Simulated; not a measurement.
# Pr2Co2SiC, PBE: a self-consistent calculation at fixed positions

Program: an electronic-structure code (development build), plane waves with its own PAW datasets. The cell is strained, with displaced atoms. It was generated, and needn't be a real material.

## Input

Lengths are in Å, energies in eV and positions fractional. Keys for the starting density, mixing and convergence are left out.

```yaml
crystal:
  lattice:
    - [-1.975334, 2.960033, 4.380143]
    - [3.930823, -0.007808, -0.003533]
    - [1.963422, 2.985574, -4.402797]
  atoms:
    - { symbol: Pr, position: [0.314437, 0.807065, 0.685903] }
    - { symbol: Pr, position: [0.681264, 0.161639, 0.298968] }
    - { symbol: Co, position: [0.788766, 0.491727, 0.809982] }
    - { symbol: Co, position: [0.20258, 0.493114, 0.209011] }
    - { symbol: Si, position: [0.003269, 0.987528, 0.991525] }
    - { symbol: C, position: [0.499033, 0.502744, 0.501259] }
kpoints:
  mp_grid: { grid: [4, 5, 4], shift: [0.5, 0.5, 0.0] }
magnetization:
  spin_polarized: false
scf:
  occupations: { method: fermi_dirac }
  lower_state_search: "off"
hamiltonian:
  pseudopotentials: { kind: paw }
  xc: pbe
basis:
  ecutwfc: 420
```

## Result

- Free energy: -25010.0288 eV per cell, -4168.3381 eV per atom (its zero depends on the PAW datasets)
- Energy extrapolated to zero smearing: -25009.5967 eV per cell
- Valence electrons: 68
- k-points at the start of the run: 40
- Spin: not polarised

Electrons near each atom are the smooth valence density's integral over a sphere (radii in Å: Pr 1.40, Co 1.39, Si 1.40, C 1.06). The spheres may overlap, only waves up to 11 Å⁻¹ are summed, and the values aren't ionic charges.

| Atom | Electrons |
|---|---|
| Pr 1 | 10.52 |
| Pr 2 | 10.51 |
| Co 3 | 17.43 |
| Co 4 | 17.45 |
| Si 5 | 3.65 |
| C 6 | 4.08 |

Long-wave Fourier components of the smooth valence density, as its integral over the cell times exp(-iG·r), in electrons:

| h k l | d, Å | Re | Im |
|---|---|---|---|
| 0 0 1 | 4.940 | 2.25 | -0.70 |
| 1 0 0 | 4.905 | -0.18 | 0.04 |
| 1 0 -1 | 4.390 | 22.6 | 2.85 |
| 1 -1 -1 | 3.590 | -24.2 | -2.05 |
| 0 1 0 | 3.585 | -22.4 | -0.52 |
| 1 -1 0 | 3.285 | -15.8 | 1.14 |
| 0 1 1 | 3.273 | -16.6 | -1.60 |
| 1 0 1 | 2.973 | -6.46 | 1.40 |
| 1 0 -2 | 2.634 | 15.0 | 0.43 |
| 0 1 -1 | 2.634 | 1.59 | -0.48 |
| 1 -1 -2 | 2.631 | 1.49 | -2.14 |
| 2 -1 -1 | 2.627 | 4.08 | -1.19 |
| 2 0 -1 | 2.618 | 12.1 | 0.33 |
| 1 1 0 | 2.617 | 2.27 | 0.19 |

This state isn't known to be the ground state.
